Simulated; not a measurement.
# O4Gd2Na2, a composed functional: a self-consistent calculation at fixed positions

Program: an electronic-structure code (development build), plane waves with its own PAW datasets. The cell matches entry 1533708 of the Crystallography Open Database, at 0.965 times its volume per atom.

## Input

Lengths are in Å, energies in eV and positions fractional. Keys for the starting density, mixing and convergence are left out.

```yaml
crystal:
  lattice:
    - [-2.30271967, 2.30271967, 5.19718894]
    - [2.30271967, -2.30271967, 5.19718894]
    - [2.30271967, 2.30271967, -5.19718894]
  symmetry: { detect: false, time_reversal: true }
  atoms:
    - { symbol: O, position: [0.219, 0.219, 0.0] }
    - { symbol: O, position: [0.969, 0.469, 0.5] }
    - { symbol: O, position: [0.531, 0.031, 0.5] }
    - { symbol: O, position: [0.781, 0.781, 0.0] }
    - { symbol: Gd, position: [0.0, 0.0, 0.0], spin: 7.0 }
    - { symbol: Gd, position: [0.75, 0.25, 0.5], spin: 7.0 }
    - { symbol: Na, position: [0.5, 0.5, 0.0] }
    - { symbol: Na, position: [0.25, 0.75, 0.5] }
kpoints:
  mp_grid: { grid: [4, 4, 6], shift: [0.5, 0.5, 0.5] }
magnetization:
  spin_polarized: true
scf:
  occupations: { method: fermi_dirac, width: 0.0411 }
  lower_state_search: standard
hamiltonian:
  pseudopotentials: { kind: paw }
  xc:
    exchange: { pbe: { weight: 1.0, kappa: 0.979, mu: 0.2004 } }
    correlation: { lda: 1.0 }
basis:
  ecutwfc: 420
```

## Result

- Free energy: -24075.6501 eV per cell, -3009.4563 eV per atom (its zero depends on the PAW datasets)
- Energy extrapolated to zero smearing: -24075.6501 eV per cell
- Valence electrons: 78
- k-points at the start of the run: 48
- Spin: collinear
- Total spin moment of the cell: about 0.0 μB

Electrons near each atom are the smooth valence density's integral over a sphere (radii in Å: O 0.95, Gd 1.40, Na 1.40). The spheres may overlap, only waves up to 11 Å⁻¹ are summed, and the values aren't ionic charges. The spin moments are the program's own, from other spheres that don't overlap.

| Atom | Electrons | Spin moment, μB |
|---|---|---|
| O 1 | 5.74 | 0.00 |
| O 2 | 5.75 | 0.00 |
| O 3 | 5.75 | 0.00 |
| O 4 | 5.75 | 0.00 |
| Gd 5 | 15.93 | 6.76 |
| Gd 6 | 15.93 | -6.76 |
| Na 7 | 8.50 | 0.00 |
| Na 8 | 8.50 | 0.00 |

Long-wave Fourier components of the smooth valence density, as its integral over the cell times exp(-iG·r), in electrons:

| h k l | d, Å | Re | Im |
|---|---|---|---|
| 0 1 0 | 4.211 | 7.77 | -7.77 |
| 0 1 -1 | 4.211 | 7.77 | 7.77 |
| 1 0 0 | 4.211 | 7.77 | 7.77 |
| 1 0 -1 | 4.211 | 7.77 | -7.77 |
| 1 2 -2 | 2.769 | -1.55 | 1.55 |
| 1 2 -1 | 2.769 | -1.55 | -1.55 |
| 2 1 -2 | 2.769 | -1.55 | -1.55 |
| 2 1 -1 | 2.769 | -1.55 | 1.55 |
| 0 2 -1 | 2.760 | 16.2 | 0.00 |
| 1 1 0 | 2.760 | 16.2 | 0.00 |
| 1 1 -2 | 2.760 | 16.2 | 0.00 |
| 2 0 -1 | 2.760 | 16.2 | 0.00 |
| 2 2 -2 | 2.599 | 42.8 | 0.00 |
| 1 -1 1 | 2.303 | 42.5 | 0.00 |

This state isn't known to be the ground state.
